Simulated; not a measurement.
# NaScTe2, r2SCAN with spin-orbit coupling: a self-consistent calculation at fixed positions

Program: an electronic-structure code (development build), plane waves with its own PAW datasets. The cell is strained, with displaced atoms. It was generated, and needn't be a real material.

## Input

Lengths are in Å, energies in eV and positions fractional. Keys for the starting density, mixing and convergence are left out.

```yaml
crystal:
  lattice:
    - [4.473626, -0.041453, -0.058103]
    - [-2.272712, 3.73822, 0.112389]
    - [-2.35216, 1.431108, 7.698252]
  atoms:
    - { symbol: Na, position: [0.949986, 0.99224, 0.936126] }
    - { symbol: Sc, position: [0.585125, 0.49888, 0.49371] }
    - { symbol: Te, position: [0.210033, 0.772661, 0.685706] }
    - { symbol: Te, position: [0.746863, 0.220064, 0.303408] }
kpoints:
  mp_grid: { grid: [5, 5, 3], shift: [0.5, 0.0, 0.5] }
magnetization:
  noncollinear: true
  spin_orbit: true
scf:
  occupations: { method: gaussian, width: 0.0106 }
hamiltonian:
  pseudopotentials: { kind: paw_fr }
  xc: r2scan
basis:
  ecutwfc: 500
```

## Result

- Free energy: -17600.1302 eV per cell, -4400.0326 eV per atom (its zero depends on the PAW datasets)
- Energy extrapolated to zero smearing: -17600.1302 eV per cell
- Valence electrons: 52
- k-points at the start of the run: 38
- Spin: spinor wavefunctions, with every site's spin moment under 0.01 μB

Electrons near each atom are the smooth valence density's integral over a sphere (radii in Å: Na 1.40, Sc 1.40, Te 1.40). The spheres may overlap, only waves up to 11 Å⁻¹ are summed, and the values aren't ionic charges.

| Atom | Electrons |
|---|---|
| Na 1 | 8.16 |
| Sc 2 | 9.54 |
| Te 3 | 14.33 |
| Te 4 | 14.25 |

Long-wave Fourier components of the smooth valence density, as its integral over the cell times exp(-iG·r), in electrons:

| h k l | d, Å | Re | Im |
|---|---|---|---|
| 0 0 1 | 7.634 | -12.7 | 2.49 |
| 1 -1 -1 | 3.837 | 2.94 | 3.30 |
| 0 0 2 | 3.817 | -4.36 | 4.65 |
| 1 0 0 | 3.750 | 3.07 | 6.32 |
| 0 1 0 | 3.641 | 3.48 | 0.39 |
| 1 -1 0 | 3.610 | -7.93 | -4.25 |
| 1 0 -1 | 3.607 | -8.00 | -6.74 |
| 0 1 1 | 3.580 | -7.80 | 2.21 |
| 1 -1 -2 | 3.271 | 29.5 | -6.62 |
| 1 0 1 | 3.168 | 28.0 | 4.27 |
| 0 1 -1 | 3.055 | 29.1 | -2.70 |
| 0 1 2 | 2.950 | 8.23 | 5.35 |
| 1 0 -2 | 2.924 | 11.5 | 1.27 |
| 1 -1 1 | 2.889 | 10.8 | 8.66 |

This state isn't known to be the ground state.
